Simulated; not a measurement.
# Ni4Se8Y4, PBE: a self-consistent calculation at fixed positions

Program: an electronic-structure code (development build), plane waves with its own PAW datasets. The cell is a known structure type with other elements put in, then strained and with its atoms displaced. It was generated, and needn't be a real material.

## Input

Lengths are in Å, energies in eV and positions fractional. Keys for the starting density, mixing and convergence are left out.

```yaml
crystal:
  lattice:
    - [13.591546, 0.052321, -0.018947]
    - [0.015484, 4.035403, -0.019226]
    - [-0.00886, -0.030379, 6.474599]
  atoms:
    - { symbol: Ni, position: [0.445941, 0.251139, 0.386713] }
    - { symbol: Ni, position: [0.050773, 0.76593, 0.89441] }
    - { symbol: Ni, position: [0.944036, 0.22774, 0.10729] }
    - { symbol: Ni, position: [0.554258, 0.762682, 0.614085] }
    - { symbol: Se, position: [0.459957, 0.273251, 0.760598] }
    - { symbol: Se, position: [0.041021, 0.707082, 0.251878] }
    - { symbol: Se, position: [0.964461, 0.268553, 0.757498] }
    - { symbol: Se, position: [0.543247, 0.761924, 0.270205] }
    - { symbol: "Y", position: [0.133565, 0.270834, 0.511816] }
    - { symbol: "Y", position: [0.362391, 0.735385, 0.996025] }
    - { symbol: "Y", position: [0.629595, 0.283759, 0.022629] }
    - { symbol: "Y", position: [0.861449, 0.719509, 0.502088] }
    - { symbol: Se, position: [0.297369, 0.25932, 0.214823] }
    - { symbol: Se, position: [0.20941, 0.745463, 0.728266] }
    - { symbol: Se, position: [0.79364, 0.245821, 0.288417] }
    - { symbol: Se, position: [0.708198, 0.737102, 0.759571] }
kpoints:
  mp_grid: { grid: [2, 5, 3], shift: [0.0, 0.5, 0.0] }
magnetization:
  spin_polarized: false
scf:
  occupations: { method: fermi_dirac }
  lower_state_search: "off"
hamiltonian:
  pseudopotentials: { kind: paw }
  xc: pbe
basis:
  ecutwfc: 420
```

## Result

- Free energy: -82522.5539 eV per cell, -5157.6596 eV per atom (its zero depends on the PAW datasets)
- Energy extrapolated to zero smearing: -82522.2339 eV per cell
- Valence electrons: 244
- k-points at the start of the run: 16
- Spin: not polarised

Electrons near each atom are the smooth valence density's integral over a sphere (radii in Å: Ni 1.38, Se 1.40, Y 1.40). The spheres may overlap, only waves up to 11 Å⁻¹ are summed, and the values aren't ionic charges.

| Atom | Electrons |
|---|---|
| Ni 1 | 17.55 |
| Ni 2 | 17.60 |
| Ni 3 | 17.58 |
| Ni 4 | 17.68 |
| Se 5 | 15.20 |
| Se 6 | 15.19 |
| Se 7 | 15.26 |
| Se 8 | 15.27 |
| Y 9 | 8.97 |
| Y 10 | 9.03 |
| Y 11 | 8.87 |
| Y 12 | 9.03 |
| Se 13 | 15.28 |
| Se 14 | 15.27 |
| Se 15 | 15.30 |
| Se 16 | 15.22 |

Long-wave Fourier components of the smooth valence density, as its integral over the cell times exp(-iG·r), in electrons:

| h k l | d, Å | Re | Im |
|---|---|---|---|
| 1 0 0 | 13.591 | -0.49 | 0.28 |
| 2 0 0 | 6.796 | 49.3 | 0.63 |
| 0 0 1 | 6.474 | -0.85 | 0.36 |
| 1 0 -1 | 5.851 | 22.7 | -5.58 |
| 1 0 1 | 5.839 | 25.6 | -3.06 |
| 2 0 -1 | 4.694 | -24.0 | 3.00 |
| 2 0 1 | 4.681 | 28.6 | 2.53 |
| 3 0 0 | 4.530 | 1.94 | 0.18 |
| 0 1 0 | 4.035 | -7.27 | -0.21 |
| 1 1 0 | 3.876 | -1.77 | 1.41 |
| 1 -1 0 | 3.860 | -0.21 | 1.45 |
| 3 0 -1 | 3.717 | 51.8 | 2.94 |
| 3 0 1 | 3.707 | 52.2 | 2.12 |
| 2 1 0 | 3.481 | 60.1 | -1.81 |

This state isn't known to be the ground state.
